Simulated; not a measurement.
# ZnO4H4, B3LYP: a self-consistent calculation at fixed positions

Program: an electronic-structure code (development build), plane waves with its own PAW datasets. The system is an isolated atom, molecule or cluster in a periodic box.

## Input

Lengths are in Å, energies in eV and positions fractional. Keys for the starting density, mixing and convergence are left out.

```yaml
crystal:
  lattice:
    - [13.235413, 0.0, 0.0]
    - [0.0, 13.235413, 0.0]
    - [0.0, 0.0, 13.235413]
  atoms:
    - { symbol: Zn, position: [0.5, 0.5, 0.5] }
    - { symbol: O, position: [0.631879919, 0.5, 0.5] }
    - { symbol: H, position: [0.662857419, 0.5, 0.566488292] }
    - { symbol: O, position: [0.5, 0.631879919, 0.5] }
    - { symbol: H, position: [0.5, 0.662857419, 0.566488292] }
    - { symbol: O, position: [0.368120081, 0.5, 0.5] }
    - { symbol: H, position: [0.337142581, 0.5, 0.566488292] }
    - { symbol: O, position: [0.5, 0.368120081, 0.5] }
    - { symbol: H, position: [0.5, 0.337142581, 0.566488292] }
kpoints:
  mp_grid: { grid: [1, 1, 1], shift: [0, 0, 0] }
magnetization:
  spin_polarized: false
scf:
  occupations: { method: cold, width: 0.0638 }
hamiltonian:
  pseudopotentials: { kind: paw }
  xc: b3lyp
basis:
  ecutwfc: 420
```

## Result

- Free energy: -5661.8507 eV per cell, -629.0945 eV per atom (its zero depends on the PAW datasets)
- Valence electrons: 40
- k-points at the start of the run: 1
- Spin: not polarised

Electrons near each atom are the smooth valence density's integral over a sphere (radii in Å: Zn 1.40, O 0.95, H 0.66). The spheres may overlap, only waves up to 11 Å⁻¹ are summed, and the values aren't ionic charges.

| Atom | Electrons |
|---|---|
| Zn 1 | 13.41 |
| O 2 | 5.81 |
| H 3 | 1.04 |
| O 4 | 5.81 |
| H 5 | 1.04 |
| O 6 | 5.81 |
| H 7 | 1.04 |
| O 8 | 5.81 |
| H 9 | 1.04 |

Long-wave Fourier components of the smooth valence density, as its integral over the cell times exp(-iG·r), in electrons:

| h k l | d, Å | Re | Im |
|---|---|---|---|
| 0 0 1 | 13.235 | -39.0 | 1.14 |
| 0 1 0 | 13.235 | -34.4 | 0.00 |
| 1 0 0 | 13.235 | -34.4 | 0.00 |
| 0 1 1 | 9.359 | 33.6 | -0.88 |
| 0 1 -1 | 9.359 | 33.6 | 0.88 |
| 1 0 1 | 9.359 | 33.6 | -0.88 |
| 1 0 -1 | 9.359 | 33.6 | 0.88 |
| 1 1 0 | 9.359 | 29.0 | 0.00 |
| 1 -1 0 | 9.359 | 29.0 | 0.00 |
| 1 1 1 | 7.641 | -28.4 | 0.63 |
| 1 1 -1 | 7.641 | -28.4 | -0.63 |
| 1 -1 1 | 7.641 | -28.4 | 0.63 |
| 1 -1 -1 | 7.641 | -28.4 | -0.63 |
| 0 0 2 | 6.618 | 36.3 | -1.97 |

This state isn't known to be the ground state.
